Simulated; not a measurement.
# Sc5PrSb2Fe, PBE: a self-consistent calculation at fixed positions

Program: an electronic-structure code (development build), plane waves with its own PAW datasets. The cell is a crystal's, with a point defect. It was generated, and needn't be a real material.

## Input

Lengths are in Å, energies in eV and positions fractional. Keys for the starting density, mixing and convergence are left out.

```yaml
crystal:
  lattice:
    - [3.873441, 6.717646, 0.015839]
    - [-3.865893, 6.713288, 0.009811]
    - [0.003128, 0.007685, 4.017629]
  atoms:
    - { symbol: Sc, position: [0.240131, 0.746485, 0.04135] }
    - { symbol: Sc, position: [0.78135, 0.994694, 0.982847] }
    - { symbol: Pr, position: [0.048709, 0.229535, 0.971202] }
    - { symbol: Sb, position: [0.329514, 0.341178, 0.964732] }
    - { symbol: Sb, position: [0.655357, 0.673157, 0.039571] }
    - { symbol: Sc, position: [0.608316, 0.386988, 0.487208] }
    - { symbol: Sc, position: [0.365042, 0.013624, 0.486026] }
    - { symbol: Sc, position: [0.970833, 0.601828, 0.508862] }
    - { symbol: Fe, position: [0.014841, 0.993412, 0.487755] }
kpoints:
  mp_grid: { grid: [3, 3, 5], shift: [0.5, 0.5, 0.0] }
magnetization:
  spin_polarized: false
scf:
  occupations: { method: fermi_dirac }
  lower_state_search: "off"
hamiltonian:
  pseudopotentials: { kind: paw }
  xc: pbe
basis:
  ecutwfc: 420
```

## Result

- Free energy: -35066.0920 eV per cell, -3896.2324 eV per atom (its zero depends on the PAW datasets)
- Energy extrapolated to zero smearing: -35065.7851 eV per cell
- Valence electrons: 114
- k-points at the start of the run: 23
- Spin: not polarised

Electrons near each atom are the smooth valence density's integral over a sphere (radii in Å: Sc 1.40, Pr 1.40, Sb 1.40, Fe 1.40). The spheres may overlap, only waves up to 11 Å⁻¹ are summed, and the values aren't ionic charges.

| Atom | Electrons |
|---|---|
| Sc 1 | 9.59 |
| Sc 2 | 9.51 |
| Pr 3 | 10.73 |
| Sb 4 | 13.37 |
| Sb 5 | 13.27 |
| Sc 6 | 9.40 |
| Sc 7 | 9.55 |
| Sc 8 | 9.46 |
| Fe 9 | 15.71 |

Long-wave Fourier components of the smooth valence density, as its integral over the cell times exp(-iG·r), in electrons:

| h k l | d, Å | Re | Im |
|---|---|---|---|
| 1 1 0 | 6.715 | 5.59 | -3.26 |
| 1 0 0 | 6.709 | 9.50 | -4.89 |
| 0 1 0 | 6.702 | 6.96 | -0.85 |
| 0 0 1 | 4.018 | 7.75 | -1.95 |
| 2 1 0 | 3.877 | 11.0 | 1.87 |
| 1 2 0 | 3.873 | 19.0 | -2.16 |
| 1 -1 0 | 3.870 | 23.2 | -4.93 |
| 1 1 1 | 3.454 | -14.5 | -0.03 |
| 1 0 1 | 3.452 | -9.51 | 0.00 |
| 0 1 1 | 3.447 | -4.07 | 0.74 |
| 0 1 -1 | 3.445 | -16.8 | 1.91 |
| 1 1 -1 | 3.442 | -6.24 | 6.38 |
| 1 0 -1 | 3.442 | -12.6 | -3.56 |
| 2 2 0 | 3.358 | 7.04 | 6.24 |

This state isn't known to be the ground state.
